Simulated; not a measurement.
# AlAs, a composed functional: a self-consistent calculation at fixed positions

Program: an electronic-structure code (development build), plane waves with its own PAW datasets. The cell is strained, with displaced atoms. It was generated, and needn't be a real material.

## Input

Lengths are in Å, energies in eV and positions fractional. Keys for the starting density, mixing and convergence are left out.

```yaml
crystal:
  lattice:
    - [-0.000493, 2.872724, 2.879025]
    - [2.929417, 0.042697, 2.835835]
    - [2.928196, 2.828313, 0.043917]
  atoms:
    - { symbol: Al, position: [0.969871, 0.986075, 0.042449] }
    - { symbol: As, position: [0.281527, 0.207907, 0.262431] }
kpoints:
  mp_grid: { grid: [5, 6, 6], shift: [0.0, 0.5, 0.0] }
magnetization:
  spin_polarized: false
scf:
  occupations: { method: fermi_dirac }
  lower_state_search: "off"
hamiltonian:
  pseudopotentials: { kind: paw }
  xc: { exchange: rpbe, correlation: pbe }
basis:
  ecutwfc: 420
```

## Result

- Free energy: -5403.2080 eV per cell, -2701.6040 eV per atom (its zero depends on the PAW datasets)
- Energy extrapolated to zero smearing: -5403.2080 eV per cell
- Valence electrons: 18
- k-points at the start of the run: 90
- Spin: not polarised

Electrons near each atom are the smooth valence density's integral over a sphere (radii in Å: Al 1.40, As 1.40). The spheres may overlap, only waves up to 11 Å⁻¹ are summed, and the values aren't ionic charges.

| Atom | Electrons |
|---|---|
| Al 1 | 2.16 |
| As 2 | 14.30 |

Long-wave Fourier components of the smooth valence density, as its integral over the cell times exp(-iG·r), in electrons:

| h k l | d, Å | Re | Im |
|---|---|---|---|
| 1 0 0 | 3.341 | -1.45 | -10.5 |
| 1 1 1 | 3.341 | 0.83 | 10.9 |
| 0 1 0 | 3.272 | 3.45 | -10.3 |
| 0 0 1 | 3.271 | -0.20 | -10.8 |
| 0 1 1 | 2.929 | -9.36 | -1.91 |
| 1 1 0 | 2.834 | -9.33 | -0.54 |
| 1 0 1 | 2.828 | -8.96 | 2.62 |
| 1 2 1 | 2.037 | 6.94 | 1.80 |
| 1 0 -1 | 2.037 | 7.06 | -0.91 |
| 1 -1 0 | 2.035 | 6.34 | -3.22 |
| 1 1 2 | 2.034 | 7.13 | -0.63 |
| 2 1 1 | 2.034 | 6.92 | -1.52 |
| 0 1 -1 | 1.972 | 6.53 | 2.33 |
| 1 -1 -1 | 1.760 | 2.13 | 5.62 |

This state isn't known to be the ground state.
